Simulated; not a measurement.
# PbTi, PBE: a self-consistent calculation at fixed positions

Program: an electronic-structure code (development build), plane waves with its own PAW datasets. The cell is a known structure type with other elements put in, at an estimated volume. It was generated, and needn't be a real material.

## Input

Lengths are in Å, energies in eV and positions fractional. Keys for the starting density, mixing and convergence are left out.

```yaml
crystal:
  lattice:
    - [3.601265, 0.0, 0.0]
    - [0.0, 3.601265, 0.0]
    - [0.0, 0.0, 3.601265]
  atoms:
    - { symbol: Pb, position: [0.0, 0.0, 0.0] }
    - { symbol: Ti, position: [0.5, 0.5, 0.5] }
kpoints:
  mp_grid: { grid: [5, 5, 5], shift: [0.0, 0.0, 0.0] }
magnetization:
  spin_polarized: false
scf:
  occupations: { method: fermi_dirac }
  lower_state_search: "off"
hamiltonian:
  pseudopotentials: { kind: paw }
  xc: pbe
basis:
  ecutwfc: 420
```

## Result

- Free energy: -14405.5920 eV per cell, -7202.7960 eV per atom (its zero depends on the PAW datasets)
- Energy extrapolated to zero smearing: -14405.5222 eV per cell
- Valence electrons: 26
- k-points at the start of the run: 10
- Spin: not polarised

Electrons near each atom are the smooth valence density's integral over a sphere (radii in Å: Pb 1.40, Ti 1.40). The spheres may overlap, only waves up to 11 Å⁻¹ are summed, and the values aren't ionic charges.

| Atom | Electrons |
|---|---|
| Pb 1 | 12.11 |
| Ti 2 | 10.60 |

Long-wave Fourier components of the smooth valence density, as its integral over the cell times exp(-iG·r), in electrons:

| h k l | d, Å | Re | Im |
|---|---|---|---|
| 0 0 1 | 3.601 | 0.61 | 0.00 |
| 0 1 0 | 3.601 | 0.61 | 0.00 |
| 1 0 0 | 3.601 | 0.61 | 0.00 |
| 0 1 1 | 2.546 | 12.4 | 0.00 |
| 0 1 -1 | 2.546 | 12.4 | 0.00 |
| 1 0 1 | 2.546 | 12.4 | 0.00 |
| 1 0 -1 | 2.546 | 12.4 | 0.00 |
| 1 1 0 | 2.546 | 12.4 | 0.00 |
| 1 -1 0 | 2.546 | 12.4 | 0.00 |
| 1 1 1 | 2.079 | -0.55 | 0.00 |
| 1 1 -1 | 2.079 | -0.55 | 0.00 |
| 1 -1 1 | 2.079 | -0.55 | 0.00 |
| 1 -1 -1 | 2.079 | -0.55 | 0.00 |
| 0 0 2 | 1.801 | 7.76 | 0.00 |

This state isn't known to be the ground state.
